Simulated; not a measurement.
# Hg2Yb2, PBE: a self-consistent calculation at fixed positions

Program: an electronic-structure code (development build), plane waves with its own PAW datasets. The cell is disordered. It was generated, and needn't be a real material.

## Input

Lengths are in Å, energies in eV and positions fractional. Keys for the starting density, mixing and convergence are left out.

```yaml
crystal:
  lattice:
    - [4.929929, -0.517365, -0.179644]
    - [0.054056, 4.186126, 0.024083]
    - [0.205291, -0.078866, 5.495405]
  atoms:
    - { symbol: Hg, position: [0.328501, 0.357367, 0.593695] }
    - { symbol: Hg, position: [0.301471, 0.726368, 0.194723] }
    - { symbol: Yb, position: [0.818726, 0.097002, 0.346306] }
    - { symbol: Yb, position: [0.832146, 0.593662, 0.858675] }
kpoints:
  mp_grid: { grid: [4, 4, 4], shift: [0.0, 0.5, 0.0] }
magnetization:
  spin_polarized: false
scf:
  occupations: { method: fermi_dirac }
  lower_state_search: "off"
hamiltonian:
  pseudopotentials: { kind: paw }
  xc: pbe
basis:
  ecutwfc: 420
```

## Result

- Free energy: -55217.2532 eV per cell, -13804.3133 eV per atom (its zero depends on the PAW datasets)
- Energy extrapolated to zero smearing: -55217.1508 eV per cell
- Valence electrons: 88
- k-points at the start of the run: 32
- Spin: not polarised

Electrons near each atom are the smooth valence density's integral over a sphere (radii in Å: Hg 1.40, Yb 1.40). The spheres may overlap, only waves up to 11 Å⁻¹ are summed, and the values aren't ionic charges.

| Atom | Electrons |
|---|---|
| Hg 1 | 18.68 |
| Hg 2 | 18.68 |
| Yb 3 | 22.07 |
| Yb 4 | 22.04 |

Long-wave Fourier components of the smooth valence density, as the integral over the cell of the density times exp(-iG·r), in electrons:

| h k l | d, Å | Re | Im |
|---|---|---|---|
| 0 0 1 | 5.500 | -7.12 | -7.58 |
| 1 0 0 | 4.939 | 5.39 | 5.74 |
| 0 1 0 | 4.169 | -12.2 | 2.88 |
| 1 0 1 | 3.678 | 0.99 | 7.64 |
| 1 0 -1 | 3.672 | 9.89 | 5.25 |
| 1 -1 0 | 3.340 | -0.58 | 8.32 |
| 0 1 -1 | 3.335 | -13.7 | 50.9 |
| 0 1 1 | 3.310 | -7.91 | -0.59 |
| 1 1 0 | 3.051 | 6.93 | 10.3 |
| 1 -1 1 | 2.864 | 18.1 | 0.80 |
| 1 -1 -1 | 2.845 | -40.1 | -38.5 |
| 0 0 2 | 2.750 | -13.1 | 11.8 |
| 1 1 -1 | 2.673 | -13.0 | 16.3 |
| 1 1 1 | 2.663 | -4.60 | -52.0 |

This state isn't known to be the ground state.
